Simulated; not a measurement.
# Al6Zr2, revPBE: a self-consistent calculation at fixed positions

Program: an electronic-structure code (development build), plane waves with its own PAW datasets. The cell is strained, with displaced atoms. It was generated, and needn't be a real material.

## Input

Lengths are in Å, energies in eV and positions fractional. Keys for the starting density, mixing and convergence are left out.

```yaml
crystal:
  lattice:
    - [0.016159, 3.908607, -0.02879]
    - [3.916033, 0.016159, -0.006956]
    - [1.981101, 2.024484, -8.553221]
  atoms:
    - { symbol: Al, position: [0.498016, 0.011886, 0.998844] }
    - { symbol: Al, position: [0.998891, 0.484433, 0.014649] }
    - { symbol: Al, position: [0.749976, 0.225675, 0.498316] }
    - { symbol: Al, position: [0.237835, 0.747208, 0.497983] }
    - { symbol: Al, position: [0.374937, 0.358399, 0.260867] }
    - { symbol: Al, position: [0.608306, 0.610645, 0.737711] }
    - { symbol: Zr, position: [0.119577, 0.130072, 0.75687] }
    - { symbol: Zr, position: [0.872868, 0.85855, 0.236105] }
kpoints:
  mp_grid: { grid: [5, 5, 2], shift: [0.5, 0.5, 0.0] }
magnetization:
  spin_polarized: false
scf:
  occupations: { method: fermi_dirac, width: 0.0105 }
  lower_state_search: "off"
hamiltonian:
  pseudopotentials: { kind: paw }
  xc: revpbe
basis:
  ecutwfc: 420
```

## Result

- Free energy: -11618.3166 eV per cell, -1452.2896 eV per atom (its zero depends on the PAW datasets)
- Energy extrapolated to zero smearing: -11618.3161 eV per cell
- Valence electrons: 42
- k-points at the start of the run: 26
- Spin: not polarised

Electrons near each atom are the smooth valence density's integral over a sphere (radii in Å: Al 1.40, Zr 1.40). The spheres may overlap, only waves up to 11 Å⁻¹ are summed, and the values aren't ionic charges.

| Atom | Electrons |
|---|---|
| Al 1 | 2.33 |
| Al 2 | 2.35 |
| Al 3 | 2.29 |
| Al 4 | 2.29 |
| Al 5 | 2.36 |
| Al 6 | 2.33 |
| Zr 7 | 10.29 |
| Zr 8 | 10.37 |

Long-wave Fourier components of the smooth valence density, as its integral over the cell times exp(-iG·r), in electrons:

| h k l | d, Å | Re | Im |
|---|---|---|---|
| 0 0 1 | 8.535 | 1.04 | -0.24 |
| 0 0 2 | 4.267 | -13.7 | -0.94 |
| 1 0 1 | 3.822 | 9.90 | 0.31 |
| 0 1 1 | 3.820 | 10.5 | 0.44 |
| 0 1 0 | 3.814 | 8.59 | 0.03 |
| 1 0 0 | 3.798 | 9.28 | 0.17 |
| 1 0 2 | 3.244 | -6.77 | -0.63 |
| 0 1 2 | 3.231 | -5.92 | -0.43 |
| 0 1 -1 | 3.221 | -8.21 | -0.20 |
| 1 0 -1 | 3.200 | -7.43 | 0.12 |
| 0 0 3 | 2.845 | -2.01 | -0.29 |
| 1 1 1 | 2.778 | 9.89 | 0.90 |
| 1 -1 0 | 2.755 | 9.90 | -0.13 |
| 1 1 2 | 2.651 | 1.75 | 0.26 |

This state isn't known to be the ground state.
